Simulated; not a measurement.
# Sn2Se2Y2, PBE: a self-consistent calculation at fixed positions

Program: an electronic-structure code (development build), plane waves with its own PAW datasets. The cell is a known structure type with other elements put in, then strained and with its atoms displaced. It was generated, and needn't be a real material.

## Input

Lengths are in Å, energies in eV and positions fractional. Keys for the starting density, mixing and convergence are left out.

```yaml
crystal:
  lattice:
    - [4.213107, -0.015984, 0.014257]
    - [-0.015984, 4.172976, 0.042715]
    - [0.029535, 0.088489, 8.572574]
  atoms:
    - { symbol: Sn, position: [0.988342, 0.004636, 0.995451] }
    - { symbol: Sn, position: [0.503729, 0.500819, 0.004453] }
    - { symbol: Se, position: [0.498705, 0.991779, 0.642459] }
    - { symbol: Se, position: [0.01043, 0.497446, 0.356521] }
    - { symbol: "Y", position: [0.492792, 0.984028, 0.259709] }
    - { symbol: "Y", position: [0.012597, 0.505459, 0.742543] }
kpoints:
  mp_grid: { grid: [4, 4, 2], shift: [0.5, 0.5, 0.0] }
magnetization:
  spin_polarized: false
scf:
  occupations: { method: gaussian, width: 0.0878 }
  lower_state_search: "off"
hamiltonian:
  pseudopotentials: { kind: paw }
  xc: pbe
basis:
  ecutwfc: 420
```

## Result

- Free energy: -30689.5685 eV per cell, -5114.9281 eV per atom (its zero depends on the PAW datasets)
- Energy extrapolated to zero smearing: -30689.5588 eV per cell
- Valence electrons: 82
- k-points at the start of the run: 16
- Spin: not polarised

Electrons near each atom are the smooth valence density's integral over a sphere (radii in Å: Sn 1.40, Se 1.40, Y 1.40). The spheres may overlap, only waves up to 11 Å⁻¹ are summed, and the values aren't ionic charges.

| Atom | Electrons |
|---|---|
| Sn 1 | 12.46 |
| Sn 2 | 12.45 |
| Se 3 | 14.96 |
| Se 4 | 14.96 |
| Y 5 | 8.87 |
| Y 6 | 8.87 |

Long-wave Fourier components of the smooth valence density, as its integral over the cell times exp(-iG·r), in electrons:

| h k l | d, Å | Re | Im |
|---|---|---|---|
| 0 0 1 | 8.571 | 5.86 | -0.04 |
| 0 0 2 | 4.285 | 0.51 | 0.18 |
| 1 0 0 | 4.213 | -0.07 | -0.86 |
| 0 1 0 | 4.172 | -0.05 | 1.18 |
| 1 0 1 | 3.791 | -0.20 | -4.20 |
| 0 1 1 | 3.782 | -0.36 | 6.33 |
| 1 0 -1 | 3.771 | 0.50 | 7.33 |
| 0 1 -1 | 3.721 | 0.06 | -7.51 |
| 0 1 2 | 3.021 | 0.88 | -20.4 |
| 1 0 2 | 3.015 | 0.44 | 22.9 |
| 1 0 -2 | 2.994 | -0.75 | -19.5 |
| 1 -1 0 | 2.976 | -15.7 | 2.56 |
| 0 1 -2 | 2.959 | -0.53 | 18.1 |
| 1 1 0 | 2.953 | -15.5 | -0.15 |

This state isn't known to be the ground state.
